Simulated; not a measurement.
# SbPb6Rb2, r2SCAN with spin-orbit coupling: a self-consistent calculation at fixed positions

Program: an electronic-structure code (development build), plane waves with its own PAW datasets. The cell is a known structure type with other elements put in, at an estimated volume. It was generated, and needn't be a real material.

## Input

Lengths are in Å, energies in eV and positions fractional. Keys for the starting density, mixing and convergence are left out.

```yaml
crystal:
  lattice:
    - [0.0, 5.295856, 5.295856]
    - [5.295856, 0.0, 5.295856]
    - [5.295856, 5.295856, 0.0]
  atoms:
    - { symbol: Sb, position: [0.0, 0.0, 0.0] }
    - { symbol: Pb, position: [0.7603, 0.2397, 0.2397] }
    - { symbol: Pb, position: [0.2397, 0.7603, 0.2397] }
    - { symbol: Pb, position: [0.2397, 0.7603, 0.7603] }
    - { symbol: Pb, position: [0.7603, 0.2397, 0.7603] }
    - { symbol: Pb, position: [0.2397, 0.2397, 0.7603] }
    - { symbol: Pb, position: [0.7603, 0.7603, 0.2397] }
    - { symbol: Rb, position: [0.25, 0.25, 0.25] }
    - { symbol: Rb, position: [0.75, 0.75, 0.75] }
kpoints:
  mp_grid: { grid: [3, 3, 3], shift: [0.0, 0.0, 0.0] }
magnetization:
  noncollinear: true
  spin_orbit: true
scf:
  occupations: { method: fermi_dirac }
hamiltonian:
  pseudopotentials: { kind: paw_fr }
  xc: r2scan
basis:
  ecutwfc: 500
```

## Result

- Free energy: -84355.4519 eV per cell, -9372.8280 eV per atom (its zero depends on the PAW datasets)
- Energy extrapolated to zero smearing: -84355.3432 eV per cell
- Valence electrons: 117
- k-points at the start of the run: 4
- Spin: spinor wavefunctions, with every site's spin moment under 0.01 μB

Electrons near each atom are the smooth valence density's integral over a sphere (radii in Å: Sb 1.40, Pb 1.40, Rb 1.40). The spheres may overlap, only waves up to 11 Å⁻¹ are summed, and the values aren't ionic charges.

| Atom | Electrons |
|---|---|
| Sb 1 | 13.93 |
| Pb 2 | 12.18 |
| Pb 3 | 12.18 |
| Pb 4 | 12.18 |
| Pb 5 | 12.18 |
| Pb 6 | 12.18 |
| Pb 7 | 12.18 |
| Rb 8 | 7.50 |
| Rb 9 | 7.50 |

Long-wave Fourier components of the smooth valence density, as its integral over the cell times exp(-iG·r), in electrons:

| h k l | d, Å | Re | Im |
|---|---|---|---|
| 0 0 1 | 6.115 | 17.4 | 0.00 |
| 0 1 0 | 6.115 | 17.4 | 0.00 |
| 1 0 0 | 6.115 | 17.4 | 0.00 |
| 1 1 1 | 6.115 | 17.4 | 0.00 |
| 0 1 1 | 5.296 | 21.4 | 0.00 |
| 1 0 1 | 5.296 | 21.4 | 0.00 |
| 1 1 0 | 5.296 | 21.4 | 0.00 |
| 0 1 -1 | 3.745 | 2.85 | 0.00 |
| 1 0 -1 | 3.745 | 2.85 | 0.00 |
| 1 1 2 | 3.745 | 2.85 | 0.00 |
| 1 -1 0 | 3.745 | 2.85 | 0.00 |
| 1 2 1 | 3.745 | 2.85 | 0.00 |
| 2 1 1 | 3.745 | 2.85 | 0.00 |
| 1 1 -1 | 3.193 | 8.36 | 0.00 |

This state isn't known to be the ground state.
